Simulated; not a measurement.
# In4Fe4O12, PBE +U: a self-consistent calculation at fixed positions

Program: an electronic-structure code (development build), plane waves with its own PAW datasets. The cell matches entry 2009424 of the Crystallography Open Database, at 0.962 times its volume per atom.

## Input

Lengths are in Å, energies in eV and positions fractional. Keys for the starting density, mixing and convergence are left out.

```yaml
crystal:
  lattice:
    - [6.56958413, 0.0, 0.0]
    - [-1.64239603, 2.84471681, 0.0]
    - [0.0, 0.0, 12.02054205]
  atoms:
    - { symbol: In, position: [0.0, 0.0, 0.0] }
    - { symbol: In, position: [0.5, 0.0, 0.0] }
    - { symbol: In, position: [0.0, 0.0, 0.5] }
    - { symbol: In, position: [0.5, 0.0, 0.5] }
    - { symbol: Fe, position: [0.333335, 0.33333, 0.25], spin: 4.0 }
    - { symbol: Fe, position: [0.833335, 0.33333, 0.25], spin: 4.0 }
    - { symbol: Fe, position: [0.166665, 0.66667, 0.75], spin: -4.0 }
    - { symbol: Fe, position: [0.666665, 0.66667, 0.75], spin: -4.0 }
    - { symbol: O, position: [0.333335, 0.33333, 0.085] }
    - { symbol: O, position: [0.833335, 0.33333, 0.085] }
    - { symbol: O, position: [0.166665, 0.66667, 0.585] }
    - { symbol: O, position: [0.666665, 0.66667, 0.585] }
    - { symbol: O, position: [0.333335, 0.33333, 0.415] }
    - { symbol: O, position: [0.833335, 0.33333, 0.415] }
    - { symbol: O, position: [0.166665, 0.66667, 0.915] }
    - { symbol: O, position: [0.666665, 0.66667, 0.915] }
    - { symbol: O, position: [0.0, 0.0, 0.25] }
    - { symbol: O, position: [0.5, 0.0, 0.25] }
    - { symbol: O, position: [0.0, 0.0, 0.75] }
    - { symbol: O, position: [0.5, 0.0, 0.75] }
kpoints:
  mp_grid: { grid: [3, 6, 2], shift: [0.5, 0.0, 0.0] }
magnetization:
  spin_polarized: true
scf:
  occupations: { method: fermi_dirac }
hamiltonian:
  pseudopotentials: { kind: paw }
  xc: pbe
  hubbard: { projectors: atomic, sites: [{ species: Fe, l: d, u_eff: 3.64 }] }
total_charge: 1
basis:
  ecutwfc: 420
```

## Result

- Free energy: -47123.3757 eV per cell, -2356.1688 eV per atom (its zero depends on the PAW datasets)
- Energy extrapolated to zero smearing: -47123.3031 eV per cell
- Valence electrons: 187
- k-points at the start of the run: 20 (the crystal's symmetry wasn't imposed)
- Spin: collinear
- Total spin moment of the cell: about 0.0 μB

Electrons near each atom are the smooth valence density's integral over a sphere (radii in Å: In 1.40, Fe 1.40, O 0.95). The spheres may overlap, only waves up to 11 Å⁻¹ are summed, and the values aren't ionic charges. The spin moments are the program's own, from other spheres that don't overlap.

| Atom | Electrons | Spin moment, μB |
|---|---|---|
| In 1 | 11.71 | 0.00 |
| In 2 | 11.71 | 0.00 |
| In 3 | 11.71 | 0.00 |
| In 4 | 11.71 | 0.00 |
| Fe 5 | 16.13 | 3.56 |
| Fe 6 | 16.13 | -3.56 |
| Fe 7 | 16.13 | -3.56 |
| Fe 8 | 16.13 | 3.56 |
| O 9 | 5.72 | 0.04 |
| O 10 | 5.72 | -0.04 |
| O 11 | 5.72 | -0.04 |
| O 12 | 5.72 | 0.04 |
| O 13 | 5.72 | 0.04 |
| O 14 | 5.72 | -0.04 |
| O 15 | 5.72 | -0.04 |
| O 16 | 5.72 | 0.04 |
| O 17 | 5.75 | -0.09 |
| O 18 | 5.75 | 0.09 |
| O 19 | 5.75 | -0.09 |
| O 20 | 5.75 | 0.09 |

Long-wave Fourier components of the smooth valence density, as its integral over the cell times exp(-iG·r), in electrons:

| h k l | d, Å | Re | Im |
|---|---|---|---|
| 0 0 2 | 6.010 | -14.0 | 0.00 |
| 0 0 4 | 3.005 | 73.2 | 0.00 |
| 0 1 0 | 2.845 | 7.22 | 0.00 |
| 2 0 0 | 2.845 | 7.20 | 0.00 |
| 2 -1 0 | 2.845 | 7.22 | 0.00 |
| 0 1 1 | 2.768 | -52.1 | 0.00 |
| 0 1 -1 | 2.768 | 52.1 | 0.00 |
| 2 0 1 | 2.768 | 52.1 | 0.00 |
| 2 0 -1 | 2.768 | -52.1 | 0.00 |
| 2 -1 1 | 2.768 | -52.1 | 0.00 |
| 2 -1 -1 | 2.768 | 52.1 | 0.00 |
| 0 1 2 | 2.571 | 22.6 | 0.00 |
| 0 1 -2 | 2.571 | 22.6 | 0.00 |
| 2 0 2 | 2.571 | 22.7 | 0.00 |

This state isn't known to be the ground state.
